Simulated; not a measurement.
# S4Tl3Ta, PBE: a self-consistent calculation at fixed positions

Program: an electronic-structure code (development build), plane waves with its own PAW datasets. The cell matches entry 2310548 of the Crystallography Open Database, at 1.023 times its volume per atom.

## Input

Lengths are in Å, energies in eV and positions fractional. Keys for the starting density, mixing and convergence are left out.

```yaml
crystal:
  lattice:
    - [-3.864282, 3.864282, 3.864282]
    - [3.864282, -3.864282, 3.864282]
    - [3.864282, 3.864282, -3.864282]
  atoms:
    - { symbol: S, position: [0.36, 0.36, 0.36] }
    - { symbol: S, position: [0.64, 0.0, 0.0] }
    - { symbol: S, position: [0.0, 0.0, 0.64] }
    - { symbol: S, position: [0.0, 0.64, 0.0] }
    - { symbol: Tl, position: [0.0, 0.5, 0.5] }
    - { symbol: Tl, position: [0.5, 0.0, 0.5] }
    - { symbol: Tl, position: [0.5, 0.5, 0.0] }
    - { symbol: Ta, position: [0.0, 0.0, 0.0] }
kpoints:
  mp_grid: { grid: [4, 4, 4], shift: [0.0, 0.0, 0.0] }
magnetization:
  spin_polarized: false
scf:
  occupations: { method: fermi_dirac }
  lower_state_search: "off"
hamiltonian:
  pseudopotentials: { kind: paw }
  xc: pbe
basis:
  ecutwfc: 420
```

## Result

- Free energy: -47877.9769 eV per cell, -5984.7471 eV per atom (its zero depends on the PAW datasets)
- Energy extrapolated to zero smearing: -47877.9769 eV per cell
- Valence electrons: 76
- k-points at the start of the run: 8
- Spin: not polarised

Electrons near each atom are the smooth valence density's integral over a sphere (radii in Å: S 1.32, Tl 1.40, Ta 1.40). The spheres may overlap, only waves up to 11 Å⁻¹ are summed, and the values aren't ionic charges.

| Atom | Electrons |
|---|---|
| S 1 | 5.25 |
| S 2 | 5.25 |
| S 3 | 5.25 |
| S 4 | 5.25 |
| Tl 5 | 11.15 |
| Tl 6 | 11.15 |
| Tl 7 | 11.15 |
| Ta 8 | 11.08 |

Long-wave Fourier components of the smooth valence density, as its integral over the cell times exp(-iG·r), in electrons:

| h k l | d, Å | Re | Im |
|---|---|---|---|
| 1 0 -1 | 5.465 | 3.21 | 0.00 |
| 1 -1 0 | 5.465 | 3.21 | 0.00 |
| 0 0 1 | 5.465 | 3.21 | 0.00 |
| 0 1 0 | 5.465 | 3.21 | 0.00 |
| 0 1 -1 | 5.465 | 3.21 | 0.00 |
| 1 0 0 | 5.465 | 3.21 | 0.00 |
| 1 -1 -1 | 3.864 | 24.7 | 0.00 |
| 1 1 -1 | 3.864 | 24.7 | 0.00 |
| 1 -1 1 | 3.864 | 24.7 | 0.00 |
| 2 -1 -1 | 3.155 | -1.85 | -7.30 |
| 1 0 -2 | 3.155 | -1.85 | 7.30 |
| 1 -2 0 | 3.155 | -1.85 | 7.30 |
| 0 1 1 | 3.155 | -1.85 | 7.30 |
| 0 1 -2 | 3.155 | -1.85 | 7.30 |

This state isn't known to be the ground state.
